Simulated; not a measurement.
# Ti4O6, r2SCAN +U: a self-consistent calculation at fixed positions

Program: an electronic-structure code (development build), plane waves with its own PAW datasets. The cell is strained, with displaced atoms. It was generated, and needn't be a real material.

## Input

Lengths are in Å, energies in eV and positions fractional. Keys for the starting density, mixing and convergence are left out.

```yaml
crystal:
  lattice:
    - [5.39420141, -0.01624733, -0.0310565]
    - [2.93770508, 4.48855717, -0.00042799]
    - [2.92217945, 1.59708009, 4.2360629]
  atoms:
    - { symbol: Ti, position: [0.1014191, 0.09831394, 0.09369357], spin: 1.0 }
    - { symbol: Ti, position: [0.39479667, 0.40027655, 0.40058273], spin: 1.0 }
    - { symbol: Ti, position: [0.9045781, 0.89712545, 0.90017796], spin: 1.0 }
    - { symbol: Ti, position: [0.60727069, 0.59152328, 0.60032037], spin: 1.0 }
    - { symbol: O, position: [0.7024899, 0.79754381, 0.24843782] }
    - { symbol: O, position: [0.25378188, 0.69792668, 0.80290732] }
    - { symbol: O, position: [0.79912821, 0.2430703, 0.70203212] }
    - { symbol: O, position: [0.29759428, 0.20508301, 0.74129977] }
    - { symbol: O, position: [0.7465688, 0.30174211, 0.20093322] }
    - { symbol: O, position: [0.19762841, 0.74946869, 0.29508174] }
kpoints:
  mp_grid: { grid: [4, 4, 4], shift: [0.5, 0.5, 0.0] }
magnetization:
  spin_polarized: true
scf:
  occupations: { method: methfessel_paxton, width: 0.1298 }
hamiltonian:
  pseudopotentials: { kind: paw }
  xc: r2scan
  hubbard:
    projectors: all-electron-ortho-atomic
    sites: [{ species: Ti, l: d, u_eff: 3.8 }]
basis:
  ecutwfc: 500
```

## Result

- Free energy: -13398.9229 eV per cell, -1339.8923 eV per atom (its zero depends on the PAW datasets)
- Energy extrapolated to zero smearing: -13398.9229 eV per cell
- Valence electrons: 84
- k-points at the start of the run: 32
- Spin: collinear
- Total spin moment of the cell: about 0.0 μB

Electrons near each atom are the smooth valence density's integral over a sphere (radii in Å: Ti 1.40, O 0.95). The spheres may overlap, only waves up to 11 Å⁻¹ are summed, and the values aren't ionic charges. The spin moments are the program's own, from other spheres that don't overlap.

| Atom | Electrons | Spin moment, μB |
|---|---|---|
| Ti 1 | 15.50 | 0.22 |
| Ti 2 | 15.87 | -0.21 |
| Ti 3 | 15.79 | -0.21 |
| Ti 4 | 15.56 | 0.22 |
| O 5 | 6.42 | 0.00 |
| O 6 | 6.42 | 0.00 |
| O 7 | 6.55 | 0.00 |
| O 8 | 6.51 | 0.00 |
| O 9 | 6.39 | 0.00 |
| O 10 | 6.51 | 0.00 |

Long-wave Fourier components of the smooth valence density, as its integral over the cell times exp(-iG·r), in electrons:

| h k l | d, Å | Re | Im |
|---|---|---|---|
| 1 1 1 | 4.487 | 1.06 | 0.02 |
| 1 0 0 | 4.251 | 0.49 | -0.14 |
| 0 0 1 | 4.247 | 0.25 | 0.23 |
| 0 1 0 | 4.202 | -0.47 | -0.19 |
| 1 1 0 | 3.727 | 19.6 | 0.50 |
| 0 1 1 | 3.724 | 20.3 | 0.98 |
| 1 0 1 | 3.702 | 19.5 | -0.02 |
| 2 1 1 | 2.693 | -29.3 | -0.80 |
| 1 1 2 | 2.690 | -28.9 | -0.24 |
| 1 2 1 | 2.676 | -28.8 | -0.21 |
| 1 0 -1 | 2.594 | 17.3 | -0.37 |
| 1 -1 0 | 2.565 | 17.4 | -0.67 |
| 0 1 -1 | 2.564 | 16.7 | 0.60 |
| 2 2 1 | 2.307 | 0.09 | 0.49 |

This state isn't known to be the ground state.
